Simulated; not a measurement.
# W2Mg2O8, a composed functional: a self-consistent calculation at fixed positions

Program: an electronic-structure code (development build), plane waves with its own PAW datasets. The cell is a known structure type with other elements put in, then strained and with its atoms displaced. It was generated, and needn't be a real material.

## Input

Lengths are in Å, energies in eV and positions fractional. Keys for the starting density, mixing and convergence are left out.

```yaml
crystal:
  lattice:
    - [4.881122, 0.161433, -0.078964]
    - [0.194276, 5.797174, -0.061395]
    - [-0.089663, -0.05356, 5.291164]
  atoms:
    - { symbol: W, position: [0.000226, 0.173038, 0.238937] }
    - { symbol: W, position: [0.980854, 0.824771, 0.754755] }
    - { symbol: Mg, position: [0.471969, 0.317309, 0.736276] }
    - { symbol: Mg, position: [0.51215, 0.674758, 0.262326] }
    - { symbol: O, position: [0.219143, 0.096782, 0.579452] }
    - { symbol: O, position: [0.804932, 0.081101, 0.942299] }
    - { symbol: O, position: [0.807711, 0.886945, 0.395741] }
    - { symbol: O, position: [0.204069, 0.886226, 0.08302] }
    - { symbol: O, position: [0.254272, 0.396506, 0.081307] }
    - { symbol: O, position: [0.723928, 0.390387, 0.42205] }
    - { symbol: O, position: [0.731431, 0.589219, 0.906486] }
    - { symbol: O, position: [0.257879, 0.620617, 0.614376] }
kpoints:
  mp_grid: { grid: [4, 3, 4], shift: [0.0, 0.0, 0.0] }
magnetization:
  spin_polarized: false
scf:
  occupations: { method: gaussian, width: 0.2068 }
  lower_state_search: "off"
hamiltonian:
  pseudopotentials: { kind: paw }
  xc: { exchange: slater, correlation: vwn5 }
basis:
  ecutwfc: 420
```

## Result

- Free energy: -28511.9381 eV per cell, -2375.9948 eV per atom (its zero depends on the PAW datasets)
- Energy extrapolated to zero smearing: -28511.9381 eV per cell
- Valence electrons: 96
- k-points at the start of the run: 26
- Spin: not polarised

Electrons near each atom are the smooth valence density's integral over a sphere (radii in Å: W 1.40, Mg 1.40, O 0.95). The spheres may overlap, only waves up to 11 Å⁻¹ are summed, and the values aren't ionic charges.

| Atom | Electrons |
|---|---|
| W 1 | 12.56 |
| W 2 | 12.64 |
| Mg 3 | 9.33 |
| Mg 4 | 9.28 |
| O 5 | 5.62 |
| O 6 | 5.79 |
| O 7 | 5.64 |
| O 8 | 5.68 |
| O 9 | 5.54 |
| O 10 | 5.59 |
| O 11 | 5.52 |
| O 12 | 5.64 |

Long-wave Fourier components of the smooth valence density, as its integral over the cell times exp(-iG·r), in electrons:

| h k l | d, Å | Re | Im |
|---|---|---|---|
| 0 1 0 | 5.787 | 2.93 | 1.17 |
| 0 0 1 | 5.288 | 0.73 | -0.12 |
| 1 0 0 | 4.871 | 8.39 | -0.10 |
| 0 1 -1 | 3.941 | 3.63 | 1.58 |
| 0 1 1 | 3.867 | -1.87 | -1.36 |
| 1 1 0 | 3.854 | 18.6 | 1.22 |
| 1 0 -1 | 3.642 | 0.43 | 0.74 |
| 1 -1 0 | 3.611 | 22.4 | -0.66 |
| 1 0 1 | 3.527 | 5.35 | -0.59 |
| 1 1 -1 | 3.173 | 24.1 | 2.45 |
| 1 1 1 | 3.060 | -23.8 | -1.09 |
| 1 -1 -1 | 2.999 | -22.1 | 2.88 |
| 1 -1 1 | 2.966 | 22.9 | 3.01 |
| 0 2 0 | 2.893 | -7.42 | 0.51 |

This state isn't known to be the ground state.
